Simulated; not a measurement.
# O6B4, PBE: a self-consistent calculation at fixed positions

Program: an electronic-structure code (development build), plane waves with its own PAW datasets. The cell matches entry 2105403 of the Crystallography Open Database, at 0.988 times its volume per atom.

## Input

Lengths are in Å, energies in eV and positions fractional. Keys for the starting density, mixing and convergence are left out.

```yaml
crystal:
  lattice:
    - [2.296969, 3.885379, 0.0]
    - [2.296969, -3.885379, 0.0]
    - [0.0, 0.0, -4.111939]
  atoms:
    - { symbol: O, position: [0.2475, 0.2475, 0.5] }
    - { symbol: O, position: [0.7525, 0.7525, 0.0] }
    - { symbol: O, position: [0.6609, 0.0787, 0.4198] }
    - { symbol: O, position: [0.3391, 0.9213, 0.9198] }
    - { symbol: O, position: [0.9213, 0.3391, 0.9198] }
    - { symbol: O, position: [0.0787, 0.6609, 0.4198] }
    - { symbol: B, position: [0.3252, 0.996, 0.5665] }
    - { symbol: B, position: [0.6748, 0.004, 0.0665] }
    - { symbol: B, position: [0.004, 0.6748, 0.0665] }
    - { symbol: B, position: [0.996, 0.3252, 0.5665] }
kpoints:
  mp_grid: { grid: [5, 5, 5], shift: [0.5, 0.5, 0.0] }
magnetization:
  spin_polarized: false
scf:
  occupations: { method: fermi_dirac }
  lower_state_search: "off"
hamiltonian:
  pseudopotentials: { kind: paw }
  xc: pbe
basis:
  ecutwfc: 420
```

## Result

- Free energy: -4036.7361 eV per cell, -403.6736 eV per atom (its zero depends on the PAW datasets)
- Energy extrapolated to zero smearing: -4036.7361 eV per cell
- Valence electrons: 48
- k-points at the start of the run: 27
- Spin: not polarised

Electrons near each atom are the smooth valence density's integral over a sphere (radii in Å: O 0.95, B 1.15). The spheres may overlap, only waves up to 11 Å⁻¹ are summed, and the values aren't ionic charges.

| Atom | Electrons |
|---|---|
| O 1 | 6.10 |
| O 2 | 6.10 |
| O 3 | 6.07 |
| O 4 | 6.07 |
| O 5 | 6.07 |
| O 6 | 6.07 |
| B 7 | 5.14 |
| B 8 | 5.14 |
| B 9 | 5.14 |
| B 10 | 5.14 |

Long-wave Fourier components of the smooth valence density, as its integral over the cell times exp(-iG·r), in electrons:

| h k l | d, Å | Re | Im |
|---|---|---|---|
| 0 1 0 | 3.955 | 5.43 | 0.00 |
| 1 0 0 | 3.955 | 5.43 | 0.00 |
| 1 -1 0 | 3.885 | -10.2 | 0.00 |
| 0 1 1 | 2.850 | 2.30 | 7.56 |
| 0 1 -1 | 2.850 | -2.30 | 7.56 |
| 1 0 1 | 2.850 | 2.30 | 7.56 |
| 1 0 -1 | 2.850 | -2.30 | 7.56 |
| 1 1 0 | 2.297 | -9.47 | 0.00 |
| 1 -2 0 | 2.256 | -8.07 | 0.00 |
| 2 -1 0 | 2.256 | -8.07 | 0.00 |
| 0 0 2 | 2.056 | 14.8 | 9.31 |
| 1 1 1 | 2.005 | 6.81 | -8.99 |
| 1 1 -1 | 2.005 | -6.81 | -8.99 |
| 1 -2 1 | 1.978 | 3.62 | -10.2 |

This state isn't known to be the ground state.
